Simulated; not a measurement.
# Mn3Pt, PBE with spin-orbit coupling: a self-consistent calculation at fixed positions

Program: an electronic-structure code (development build), plane waves with its own PAW datasets. The cell is a known structure type with other elements put in, at an estimated volume, with no exact symmetry. It was generated, and needn't be a real material.

## Input

Lengths are in Å, energies in eV and positions fractional. Keys for the starting density, mixing and convergence are left out.

```yaml
crystal:
  lattice:
    - [3.96360006, -0.08312814, 0.02607262]
    - [-0.05753658, 3.87357686, -0.0738728]
    - [-0.07375215, -0.07009981, 3.9714007]
  atoms:
    - { symbol: Mn, position: [0.007684386, 0.016603564, 0.008997818], spin: 3.83, spin_axis: [0.74901, 0.44406, -0.49173] }
    - { symbol: Mn, position: [0.005776918, 0.511700798, 0.518164257], spin: 3.83, spin_axis: [-0.73349, 0.59081, -0.33605] }
    - { symbol: Pt, position: [0.52115074, 0.005512405, 0.504693128] }
    - { symbol: Mn, position: [0.516594477, 0.490782321, 0.997313481], spin: 3.83, spin_axis: [0.91588, -0.05379, 0.39783] }
kpoints:
  mp_grid: { grid: [5, 5, 5], shift: [0.5, 0.0, 0.0] }
magnetization:
  noncollinear: true
  spin_orbit: true
scf:
  occupations: { method: fermi_dirac }
hamiltonian:
  pseudopotentials: { kind: paw_fr }
  xc: pbe
basis:
  ecutwfc: 420
```

## Result

The moments were held by a constraint that the input above leaves out: spin_locking {"lock_directions": true}.

- Free energy: -24255.0254 eV per cell, -6063.7564 eV per atom (its zero depends on the PAW datasets)
- Energy extrapolated to zero smearing: -24254.9633 eV per cell
- Valence electrons: 63
- k-points at the start of the run: 125
- Spin: spinor wavefunctions
- Total spin moment of the cell: about (3.1, 3.4, -1.4) μB

Electrons near each atom are the smooth valence density's integral over a sphere (radii in Å: Mn 1.40, Pt 1.40). The spheres may overlap, only waves up to 11 Å⁻¹ are summed, and the values aren't ionic charges. The spin moments are the program's own, under a smooth weight round each atom that overlaps its neighbours', so an atom can show some of a neighbour's spin and they needn't add up to the total.

| Atom | Electrons | Spin moment (x, y, z), μB |
|---|---|---|
| Mn 1 | 14.31 | 2.27, 1.35, -1.49 |
| Mn 2 | 14.29 | -2.36, 1.92, -1.09 |
| Pt 3 | 16.99 | 0.05, 0.05, -0.02 |
| Mn 4 | 14.31 | 2.90, -0.16, 1.25 |

Long-wave Fourier components of the smooth valence density, as the integral over the cell of the density times exp(-iG·r), in electrons:

| h k l | d, Å | Re | Im |
|---|---|---|---|
| 0 0 1 | 3.970 | -1.30 | 1.29 |
| 1 0 0 | 3.962 | -1.22 | 2.01 |
| 0 1 0 | 3.870 | 1.32 | -1.51 |
| 0 1 -1 | 2.824 | -0.25 | -0.43 |
| 1 0 -1 | 2.822 | 0.30 | -0.55 |
| 1 -1 0 | 2.820 | -0.31 | -0.42 |
| 1 0 1 | 2.786 | 0.16 | -0.32 |
| 0 1 1 | 2.721 | -0.34 | -3.48 |
| 1 1 0 | 2.719 | -0.01 | 0.77 |
| 1 -1 1 | 2.318 | 33.5 | -2.92 |
| 1 1 -1 | 2.281 | 33.0 | -2.38 |
| 1 -1 -1 | 2.280 | 32.8 | 0.19 |
| 1 1 1 | 2.208 | 31.5 | -5.22 |
| 0 0 2 | 1.985 | 28.2 | -2.63 |
